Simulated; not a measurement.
# Pb4Te2O6, r2SCAN with spin-orbit coupling: a self-consistent calculation at fixed positions

Program: an electronic-structure code (development build), plane waves with its own PAW datasets. The cell is a known structure type with other elements put in, at an estimated volume. It was generated, and needn't be a real material.

## Input

Lengths are in Å, energies in eV and positions fractional. Keys for the starting density, mixing and convergence are left out.

```yaml
crystal:
  lattice:
    - [6.106402, 0.0, 0.0]
    - [0.0, 10.839428, 0.0]
    - [0.0, 0.0, 3.84238]
  atoms:
    - { symbol: Pb, position: [0.1907, 0.5528, 0.0] }
    - { symbol: Pb, position: [0.8093, 0.4472, 0.0] }
    - { symbol: Pb, position: [0.8093, 0.0528, 0.0] }
    - { symbol: Pb, position: [0.1907, 0.9472, 0.0] }
    - { symbol: Te, position: [0.4452, 0.25, 0.4991] }
    - { symbol: Te, position: [0.5548, 0.75, 0.4991] }
    - { symbol: O, position: [0.501, 0.13, 0.878] }
    - { symbol: O, position: [0.499, 0.87, 0.878] }
    - { symbol: O, position: [0.499, 0.63, 0.878] }
    - { symbol: O, position: [0.501, 0.37, 0.878] }
    - { symbol: O, position: [0.734, 0.25, 0.438] }
    - { symbol: O, position: [0.266, 0.75, 0.438] }
kpoints:
  mp_grid: { grid: [3, 2, 5], shift: [0.5, 0.0, 0.0] }
magnetization:
  noncollinear: true
  spin_orbit: true
scf:
  occupations: { method: gaussian, width: 0.0713 }
hamiltonian:
  pseudopotentials: { kind: paw_fr }
  xc: r2scan
basis:
  ecutwfc: 500
```

## Result

- Free energy: -64916.4850 eV per cell, -5409.7071 eV per atom (its zero depends on the PAW datasets)
- Energy extrapolated to zero smearing: -64916.4845 eV per cell
- Valence electrons: 124
- k-points at the start of the run: 12
- Spin: spinor wavefunctions, with every site's spin moment under 0.01 μB

Electrons near each atom are the smooth valence density's integral over a sphere (radii in Å: Pb 1.40, Te 1.40, O 0.95). The spheres may overlap, only waves up to 11 Å⁻¹ are summed, and the values aren't ionic charges.

| Atom | Electrons |
|---|---|
| Pb 1 | 12.10 |
| Pb 2 | 12.10 |
| Pb 3 | 12.10 |
| Pb 4 | 12.10 |
| Te 5 | 14.66 |
| Te 6 | 14.66 |
| O 7 | 5.73 |
| O 8 | 5.73 |
| O 9 | 5.73 |
| O 10 | 5.73 |
| O 11 | 5.78 |
| O 12 | 5.78 |

Long-wave Fourier components of the smooth valence density, as its integral over the cell times exp(-iG·r), in electrons:

| h k l | d, Å | Re | Im |
|---|---|---|---|
| 1 0 0 | 6.106 | -32.0 | 0.00 |
| 0 2 0 | 5.420 | -3.27 | 0.00 |
| 1 1 0 | 5.320 | 15.9 | 0.00 |
| 1 -1 0 | 5.320 | -15.9 | 0.00 |
| 1 2 0 | 4.053 | 34.9 | 0.00 |
| 1 -2 0 | 4.053 | 34.9 | 0.00 |
| 0 0 1 | 3.842 | 20.1 | 9.99 |
| 1 0 1 | 3.252 | 17.5 | -12.7 |
| 1 0 -1 | 3.252 | 17.5 | 12.7 |
| 0 2 1 | 3.135 | 51.5 | 3.00 |
| 0 2 -1 | 3.135 | 51.5 | -3.00 |
| 1 1 1 | 3.115 | 7.41 | -3.30 |
| 1 1 -1 | 3.115 | 7.41 | 3.30 |
| 1 -1 1 | 3.115 | -7.41 | 3.30 |

This state isn't known to be the ground state.
